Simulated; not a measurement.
# Ga2Si8, a composed functional: a self-consistent calculation at fixed positions

Program: an electronic-structure code (development build), plane waves with its own PAW datasets. The cell is a known structure type with other elements put in, at an estimated volume. It was generated, and needn't be a real material.

## Input

Lengths are in Å, energies in eV and positions fractional. Keys for the starting density, mixing and convergence are left out.

```yaml
crystal:
  lattice:
    - [0.0, 5.275841, 0.0]
    - [5.147896, -2.63792, 0.0]
    - [-0.177728, 2.63792, -8.861023]
  atoms:
    - { symbol: Ga, position: [0.9258, 0.75, 0.75] }
    - { symbol: Ga, position: [0.0742, 0.25, 0.25] }
    - { symbol: Si, position: [0.9698, 0.4509, 0.8035] }
    - { symbol: Si, position: [0.3224, 0.0491, 0.6965] }
    - { symbol: Si, position: [0.0302, 0.5491, 0.1965] }
    - { symbol: Si, position: [0.6776, 0.9509, 0.3035] }
    - { symbol: Si, position: [0.7493, 0.6467, 0.5765] }
    - { symbol: Si, position: [0.6791, 0.8533, 0.9235] }
    - { symbol: Si, position: [0.2507, 0.3533, 0.4235] }
    - { symbol: Si, position: [0.3209, 0.1467, 0.0765] }
kpoints:
  mp_grid: { grid: [4, 4, 2], shift: [0.5, 0.0, 0.5] }
magnetization:
  spin_polarized: false
scf:
  occupations: { method: fermi_dirac }
  lower_state_search: "off"
hamiltonian:
  pseudopotentials: { kind: paw }
  xc: { exchange: slater, correlation: pbe }
basis:
  ecutwfc: 420
```

## Result

- Free energy: -12077.7862 eV per cell, -1207.7786 eV per atom (its zero depends on the PAW datasets)
- Energy extrapolated to zero smearing: -12077.6989 eV per cell
- Valence electrons: 58
- k-points at the start of the run: 16
- Spin: not polarised

Electrons near each atom are the smooth valence density's integral over a sphere (radii in Å: Ga 1.40, Si 1.40). The spheres may overlap, only waves up to 11 Å⁻¹ are summed, and the values aren't ionic charges.

| Atom | Electrons |
|---|---|
| Ga 1 | 13.72 |
| Ga 2 | 13.72 |
| Si 3 | 3.11 |
| Si 4 | 3.11 |
| Si 5 | 3.11 |
| Si 6 | 3.11 |
| Si 7 | 3.17 |
| Si 8 | 3.17 |
| Si 9 | 3.17 |
| Si 10 | 3.17 |

Long-wave Fourier components of the smooth valence density, as its integral over the cell times exp(-iG·r), in electrons:

| h k l | d, Å | Re | Im |
|---|---|---|---|
| 1 0 0 | 4.549 | 20.0 | 0.00 |
| 1 -1 1 | 4.549 | 20.0 | 0.00 |
| 1 0 1 | 4.528 | -10.3 | 0.00 |
| 1 -1 0 | 4.528 | 10.3 | 0.00 |
| 0 1 -1 | 4.490 | 24.3 | 0.00 |
| 0 0 2 | 4.431 | -23.4 | 0.00 |
| 0 1 1 | 4.412 | -20.4 | 0.00 |
| 1 0 -1 | 3.692 | 10.1 | 0.00 |
| 1 -1 2 | 3.692 | -10.1 | 0.00 |
| 1 0 2 | 3.659 | -21.9 | 0.00 |
| 1 -1 -1 | 3.659 | -21.9 | 0.00 |
| 1 1 0 | 2.847 | -13.2 | 0.00 |
| 1 -2 1 | 2.847 | 13.2 | 0.00 |
| 1 0 -2 | 2.841 | -16.1 | 0.00 |

This state isn't known to be the ground state.
